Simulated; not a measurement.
# SmP, PBE0: a self-consistent calculation at fixed positions

Program: an electronic-structure code (development build), plane waves with its own PAW datasets. The cell is a known structure type with other elements put in, at an estimated volume. It was generated, and needn't be a real material.

## Input

Lengths are in Å, energies in eV and positions fractional. Keys for the starting density, mixing and convergence are left out.

```yaml
crystal:
  lattice:
    - [0.0, 2.966184, 2.966184]
    - [2.966184, 0.0, 2.966184]
    - [2.966184, 2.966184, 0.0]
  atoms:
    - { symbol: Sm, position: [0.0, 0.0, 0.0] }
    - { symbol: P, position: [0.5, 0.5, 0.5] }
kpoints:
  mp_grid: { grid: [5, 5, 5], shift: [0, 0, 0] }
magnetization:
  spin_polarized: false
scf:
  occupations: { method: cold, width: 0.0115 }
hamiltonian:
  pseudopotentials: { kind: paw }
  xc: pbe0
basis:
  ecutwfc: 420
```

## Result

- Free energy: -8998.1654 eV per cell, -4499.0827 eV per atom (its zero depends on the PAW datasets)
- Energy extrapolated to zero smearing: -8998.1654 eV per cell
- Valence electrons: 21
- k-points at the start of the run: 10
- Spin: not polarised

Electrons near each atom are the smooth valence density's integral over a sphere (radii in Å: Sm 1.40, P 1.39). The spheres may overlap, only waves up to 11 Å⁻¹ are summed, and the values aren't ionic charges.

| Atom | Electrons |
|---|---|
| Sm 1 | 13.61 |
| P 2 | 4.50 |

Long-wave Fourier components of the smooth valence density, as its integral over the cell times exp(-iG·r), in electrons:

| h k l | d, Å | Re | Im |
|---|---|---|---|
| 0 0 1 | 3.425 | 7.32 | 0.00 |
| 0 1 0 | 3.425 | 7.32 | 0.00 |
| 1 0 0 | 3.425 | 7.32 | 0.00 |
| 1 1 1 | 3.425 | 7.35 | 0.00 |
| 0 1 1 | 2.966 | 10.3 | 0.00 |
| 1 0 1 | 2.966 | 10.3 | 0.00 |
| 1 1 0 | 2.966 | 10.4 | 0.00 |
| 0 1 -1 | 2.097 | 5.98 | 0.00 |
| 1 0 -1 | 2.097 | 5.98 | 0.00 |
| 1 1 2 | 2.097 | 5.91 | 0.00 |
| 1 2 1 | 2.097 | 5.95 | 0.00 |
| 1 -1 0 | 2.097 | 5.92 | 0.00 |
| 2 1 1 | 2.097 | 5.95 | 0.00 |
| 0 1 2 | 1.789 | 4.15 | 0.00 |

This state isn't known to be the ground state.
